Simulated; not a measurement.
# P, r2SCAN: a self-consistent calculation at fixed positions

Program: an electronic-structure code (development build), plane waves with its own PAW datasets. The system is an isolated atom, molecule or cluster in a periodic box.

## Input

Lengths are in Å, energies in eV and positions fractional. Keys for the starting density, mixing and convergence are left out.

```yaml
crystal:
  lattice:
    - [8.428729, 0.0, 0.0]
    - [0.0, 11.957451, 0.0]
    - [0.0, 0.0, 9.017961]
  atoms:
    - { symbol: P, position: [0.339313, 0.853717, 0.894171] }
kpoints:
  mp_grid: { grid: [1, 1, 1], shift: [0.0, 0.0, 0.0] }
magnetization:
  spin_polarized: false
scf:
  occupations: { method: fermi_dirac }
  lower_state_search: "off"
hamiltonian:
  pseudopotentials: { kind: paw }
  xc: r2scan
basis:
  ecutwfc: 500
```

## Result

- Free energy: -753.7184 eV per cell, -753.7184 eV per atom (its zero depends on the PAW datasets)
- Energy extrapolated to zero smearing: -753.5104 eV per cell
- Valence electrons: 5
- k-points at the start of the run: 1
- Spin: not polarised

Electrons near each atom are the smooth valence density's integral over a sphere (radii in Å: P 1.39). The spheres may overlap, only waves up to 11 Å⁻¹ are summed, and the values aren't ionic charges.

| Atom | Electrons |
|---|---|
| P 1 | 3.68 |

Long-wave Fourier components of the smooth valence density, as its integral over the cell times exp(-iG·r), in electrons:

| h k l | d, Å | Re | Im |
|---|---|---|---|
| 0 1 0 | 11.957 | 2.82 | 3.69 |
| 0 0 1 | 9.018 | 3.46 | 2.71 |
| 1 0 0 | 8.429 | -2.30 | -3.65 |
| 0 1 1 | 7.200 | -0.05 | 4.09 |
| 0 1 -1 | 7.200 | 3.96 | 1.03 |
| 1 1 0 | 6.889 | 1.41 | -3.76 |
| 1 -1 0 | 6.889 | -4.00 | -0.36 |
| 1 0 1 | 6.158 | 0.39 | -3.79 |
| 1 0 -1 | 6.158 | -3.58 | -1.29 |
| 0 2 0 | 5.979 | -0.99 | 3.61 |
| 1 1 1 | 5.474 | 3.03 | -1.85 |
| 1 1 -1 | 5.474 | -1.07 | -3.38 |
| 1 -1 1 | 5.474 | -2.58 | -2.43 |
| 1 -1 -1 | 5.474 | -2.98 | 1.93 |

This state isn't known to be the ground state.
